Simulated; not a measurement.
# Sb6Au6Rb12, a composed functional: a self-consistent calculation at fixed positions

Program: an electronic-structure code (development build), plane waves with its own PAW datasets. The cell is a slab in vacuum. It was generated, and needn't be a real material.

## Input

Lengths are in Å, energies in eV and positions fractional. Keys for the starting density, mixing and convergence are left out.

```yaml
crystal:
  lattice:
    - [6.664472, 0.0, 0.0]
    - [-0.204999, 6.645644, 0.0]
    - [0.0, 0.0, 29.884566]
  atoms:
    - { symbol: Sb, position: [0.783607, 0.331438, 0.144474] }
    - { symbol: Sb, position: [0.775788, 0.512554, 0.388022] }
    - { symbol: Sb, position: [0.737849, 0.706561, 0.608477] }
    - { symbol: Sb, position: [0.272935, 0.816289, 0.023263] }
    - { symbol: Sb, position: [0.257756, 0.014909, 0.245485] }
    - { symbol: Sb, position: [0.249712, 0.138283, 0.487747] }
    - { symbol: Au, position: [0.97508, 0.578858, 0.089297] }
    - { symbol: Au, position: [0.005019, 0.751168, 0.322704] }
    - { symbol: Au, position: [0.004185, 0.9506, 0.552296] }
    - { symbol: Au, position: [0.517619, 0.562591, 0.089702] }
    - { symbol: Au, position: [0.483864, 0.732284, 0.321769] }
    - { symbol: Au, position: [0.494923, 0.873496, 0.555789] }
    - { symbol: Rb, position: [0.719915, 0.817469, 0.206653] }
    - { symbol: Rb, position: [0.713236, 0.971491, 0.42274] }
    - { symbol: Rb, position: [0.808754, 0.171074, 0.657816] }
    - { symbol: Rb, position: [0.242284, 0.523277, 0.2077] }
    - { symbol: Rb, position: [0.236483, 0.648707, 0.443583] }
    - { symbol: Rb, position: [0.254624, 0.836921, 0.6719] }
    - { symbol: Rb, position: [0.283615, 0.071455, 0.124696] }
    - { symbol: Rb, position: [0.274614, 0.276798, 0.360997] }
    - { symbol: Rb, position: [0.258904, 0.431843, 0.599271] }
    - { symbol: Rb, position: [0.76148, 0.03515, 0.038468] }
    - { symbol: Rb, position: [0.763656, 0.249079, 0.290415] }
    - { symbol: Rb, position: [0.737091, 0.368287, 0.514883] }
kpoints:
  mp_grid: { grid: [3, 3, 1], shift: [0.5, 0.5, 0.0] }
magnetization:
  spin_polarized: false
scf:
  occupations: { method: gaussian, width: 0.0715 }
  lower_state_search: "off"
hamiltonian:
  pseudopotentials: { kind: paw }
  xc: { exchange: r2scan, correlation: pbesol }
basis:
  ecutwfc: 500
```

## Result

- Free energy: -157537.5221 eV per cell, -6564.0634 eV per atom (its zero depends on the PAW datasets)
- Energy extrapolated to zero smearing: -157537.5045 eV per cell
- Valence electrons: 312
- k-points at the start of the run: 5
- Spin: not polarised

Electrons near each atom are the smooth valence density's integral over a sphere (radii in Å: Sb 1.40, Au 1.40, Rb 1.40). The spheres may overlap, only waves up to 11 Å⁻¹ are summed, and the values aren't ionic charges.

| Atom | Electrons |
|---|---|
| Sb 1 | 13.11 |
| Sb 2 | 13.10 |
| Sb 3 | 13.19 |
| Sb 4 | 12.94 |
| Sb 5 | 13.02 |
| Sb 6 | 13.09 |
| Au 7 | 17.74 |
| Au 8 | 17.68 |
| Au 9 | 17.74 |
| Au 10 | 17.69 |
| Au 11 | 17.67 |
| Au 12 | 17.80 |
| Rb 13 | 7.47 |
| Rb 14 | 7.49 |
| Rb 15 | 7.48 |
| Rb 16 | 7.48 |
| Rb 17 | 7.48 |
| Rb 18 | 7.46 |
| Rb 19 | 7.48 |
| Rb 20 | 7.48 |
| Rb 21 | 7.48 |
| Rb 22 | 7.47 |
| Rb 23 | 7.48 |
| Rb 24 | 7.48 |

Long-wave Fourier components of the smooth valence density, as its integral over the cell times exp(-iG·r), in electrons:

| h k l | d, Å | Re | Im |
|---|---|---|---|
| 0 0 1 | 29.885 | -63.3 | -98.8 |
| 0 0 2 | 14.942 | 36.3 | -65.5 |
| 0 0 3 | 9.961 | 18.0 | -0.68 |
| 0 0 4 | 7.471 | -30.6 | -74.3 |
| 1 0 0 | 6.661 | -0.83 | 0.33 |
| 0 1 0 | 6.646 | 6.20 | 56.5 |
| 1 0 1 | 6.502 | -3.17 | -2.21 |
| 1 0 -1 | 6.502 | 0.77 | -3.82 |
| 0 1 1 | 6.487 | -17.6 | 14.6 |
| 0 1 -1 | 6.487 | -43.2 | -30.9 |
| 1 0 2 | 6.084 | 6.67 | -1.90 |
| 1 0 -2 | 6.084 | -10.9 | -2.36 |
| 0 1 2 | 6.072 | 13.1 | 4.57 |
| 0 1 -2 | 6.072 | 5.39 | 5.35 |

This state isn't known to be the ground state.
